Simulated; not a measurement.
# PtTl2Cl5Br, r2SCAN: a self-consistent calculation at fixed positions

Program: an electronic-structure code (development build), plane waves with its own PAW datasets. The cell is a crystal's, with a point defect. It was generated, and needn't be a real material.

## Input

Lengths are in Å, energies in eV and positions fractional. Keys for the starting density, mixing and convergence are left out.

```yaml
crystal:
  lattice:
    - [0.006705, 5.074343, 4.752697]
    - [5.115205, 0.036924, 4.722478]
    - [4.986433, 4.915353, 0.165696]
  atoms:
    - { symbol: Pt, position: [0.00537, 0.009443, 0.008592] }
    - { symbol: Tl, position: [0.212872, 0.291052, 0.255657] }
    - { symbol: Tl, position: [0.760904, 0.719891, 0.750017] }
    - { symbol: Cl, position: [0.793981, 0.244976, 0.232423] }
    - { symbol: Cl, position: [0.203924, 0.749198, 0.236147] }
    - { symbol: Br, position: [0.266987, 0.789997, 0.736244] }
    - { symbol: Cl, position: [0.76828, 0.218773, 0.76785] }
    - { symbol: Cl, position: [0.182759, 0.259449, 0.776205] }
    - { symbol: Cl, position: [0.732094, 0.782607, 0.27462] }
kpoints:
  mp_grid: { grid: [3, 3, 4], shift: [0.5, 0.0, 0.0] }
magnetization:
  spin_polarized: false
scf:
  occupations: { method: fermi_dirac }
  lower_state_search: "off"
hamiltonian:
  pseudopotentials: { kind: paw }
  xc: r2scan
basis:
  ecutwfc: 500
```

## Result

- Free energy: -43670.8169 eV per cell, -4852.3130 eV per atom (its zero depends on the PAW datasets)
- Energy extrapolated to zero smearing: -43670.8168 eV per cell
- Valence electrons: 86
- k-points at the start of the run: 19
- Spin: not polarised

Electrons near each atom are the smooth valence density's integral over a sphere (radii in Å: Pt 1.40, Tl 1.40, Cl 1.28, Br 1.40). The spheres may overlap, only waves up to 11 Å⁻¹ are summed, and the values aren't ionic charges.

| Atom | Electrons |
|---|---|
| Pt 1 | 17.67 |
| Tl 2 | 11.13 |
| Tl 3 | 11.12 |
| Cl 4 | 6.25 |
| Cl 5 | 6.41 |
| Br 6 | 6.11 |
| Cl 7 | 6.22 |
| Cl 8 | 6.65 |
| Cl 9 | 6.28 |

Long-wave Fourier components of the smooth valence density, as its integral over the cell times exp(-iG·r), in electrons:

| h k l | d, Å | Re | Im |
|---|---|---|---|
| 1 1 1 | 5.726 | 22.6 | -2.21 |
| 1 0 0 | 5.706 | 23.4 | 0.64 |
| 0 1 0 | 5.655 | 14.1 | -1.24 |
| 0 0 1 | 5.463 | 16.0 | -1.15 |
| 0 1 1 | 5.045 | 6.05 | -2.75 |
| 1 0 1 | 4.972 | 5.54 | -3.18 |
| 1 1 0 | 4.651 | 4.49 | -4.62 |
| 1 -1 0 | 3.587 | 19.1 | 6.23 |
| 1 1 2 | 3.497 | 20.0 | -4.24 |
| 1 2 1 | 3.469 | 19.6 | 3.16 |
| 2 1 1 | 3.469 | 19.6 | -7.21 |
| 1 0 -1 | 3.371 | 20.4 | 1.36 |
| 0 1 -1 | 3.329 | 17.9 | -2.81 |
| 0 2 1 | 3.048 | 16.7 | -1.84 |

This state isn't known to be the ground state.
